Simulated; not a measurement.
# Ce12Al4, a composed functional: a self-consistent calculation at fixed positions

Program: an electronic-structure code (development build), plane waves with its own PAW datasets. The cell is strained, with displaced atoms. It was generated, and needn't be a real material.

## Input

Lengths are in Å, energies in eV and positions fractional. Keys for the starting density, mixing and convergence are left out.

```yaml
crystal:
  lattice:
    - [12.34540915, -0.22667369, 0.07037606]
    - [-0.09708868, 5.29777129, 0.03312968]
    - [0.07533577, 0.04180579, 7.07199951]
  atoms:
    - { symbol: Ce, position: [0.64992689, 0.2614337, 0.49006797] }
    - { symbol: Ce, position: [0.34259118, 0.72400419, 0.52495859] }
    - { symbol: Ce, position: [0.18867295, 0.23405458, 0.03782156] }
    - { symbol: Ce, position: [0.81000845, 0.7538501, 0.95222847] }
    - { symbol: Ce, position: [0.441185, 0.26480243, 0.77701781] }
    - { symbol: Ce, position: [0.57027938, 0.75042341, 0.22619233] }
    - { symbol: Al, position: [0.15571102, 0.25959691, 0.50369591] }
    - { symbol: Al, position: [0.8489408, 0.73952996, 0.50796857] }
    - { symbol: Ce, position: [0.93757261, 0.26416407, 0.20790772] }
    - { symbol: Ce, position: [0.07430928, 0.75450992, 0.78528321] }
    - { symbol: Al, position: [0.69240478, 0.25602406, 0.95602312] }
    - { symbol: Al, position: [0.30812161, 0.75479813, 0.0499593] }
    - { symbol: Ce, position: [0.40477681, 0.25040271, 0.2606767] }
    - { symbol: Ce, position: [0.5963434, 0.76029819, 0.73785129] }
    - { symbol: Ce, position: [0.9284121, 0.25681647, 0.74344624] }
    - { symbol: Ce, position: [0.07375219, 0.75476823, 0.27780358] }
kpoints:
  mp_grid: { grid: [2, 4, 3], shift: [0.0, 0.0, 0.0] }
magnetization:
  spin_polarized: false
scf:
  occupations: { method: fermi_dirac, width: 0.113 }
  lower_state_search: standard
hamiltonian:
  pseudopotentials: { kind: paw }
  xc: { exchange: r2scan, correlation: pbe }
basis:
  ecutwfc: 500
```

## Result

- Free energy: -81228.3312 eV per cell, -5076.7707 eV per atom (its zero depends on the PAW datasets)
- Energy extrapolated to zero smearing: -81227.2170 eV per cell
- Valence electrons: 156
- k-points at the start of the run: 14
- Spin: not polarised

Electrons near each atom are the smooth valence density's integral over a sphere (radii in Å: Ce 1.40, Al 1.40). The spheres may overlap, only waves up to 11 Å⁻¹ are summed, and the values aren't ionic charges.

| Atom | Electrons |
|---|---|
| Ce 1 | 9.41 |
| Ce 2 | 9.37 |
| Ce 3 | 9.45 |
| Ce 4 | 9.47 |
| Ce 5 | 9.43 |
| Ce 6 | 9.39 |
| Al 7 | 1.90 |
| Al 8 | 1.89 |
| Ce 9 | 9.40 |
| Ce 10 | 9.39 |
| Al 11 | 1.99 |
| Al 12 | 1.98 |
| Ce 13 | 9.47 |
| Ce 14 | 9.51 |
| Ce 15 | 9.43 |
| Ce 16 | 9.42 |

Long-wave Fourier components of the smooth valence density, as its integral over the cell times exp(-iG·r), in electrons:

| h k l | d, Å | Re | Im |
|---|---|---|---|
| 1 0 0 | 12.338 | -1.81 | -0.40 |
| 0 0 1 | 7.071 | 3.62 | 1.85 |
| 1 0 1 | 6.179 | 5.84 | 0.27 |
| 2 0 0 | 6.169 | 18.4 | -2.44 |
| 1 0 -1 | 6.091 | 22.1 | 1.02 |
| 0 1 0 | 5.295 | -2.13 | 0.01 |
| 1 -1 0 | 4.932 | 4.24 | -0.44 |
| 1 1 0 | 4.802 | -2.13 | 0.23 |
| 2 0 1 | 4.687 | -5.18 | 0.51 |
| 2 0 -1 | 4.611 | -2.67 | 1.66 |
| 0 1 1 | 4.264 | -1.99 | -1.60 |
| 0 1 -1 | 4.213 | 6.79 | -1.20 |
| 3 0 0 | 4.113 | 5.76 | 0.90 |
| 2 -1 0 | 4.093 | -18.2 | -0.48 |

This state isn't known to be the ground state.
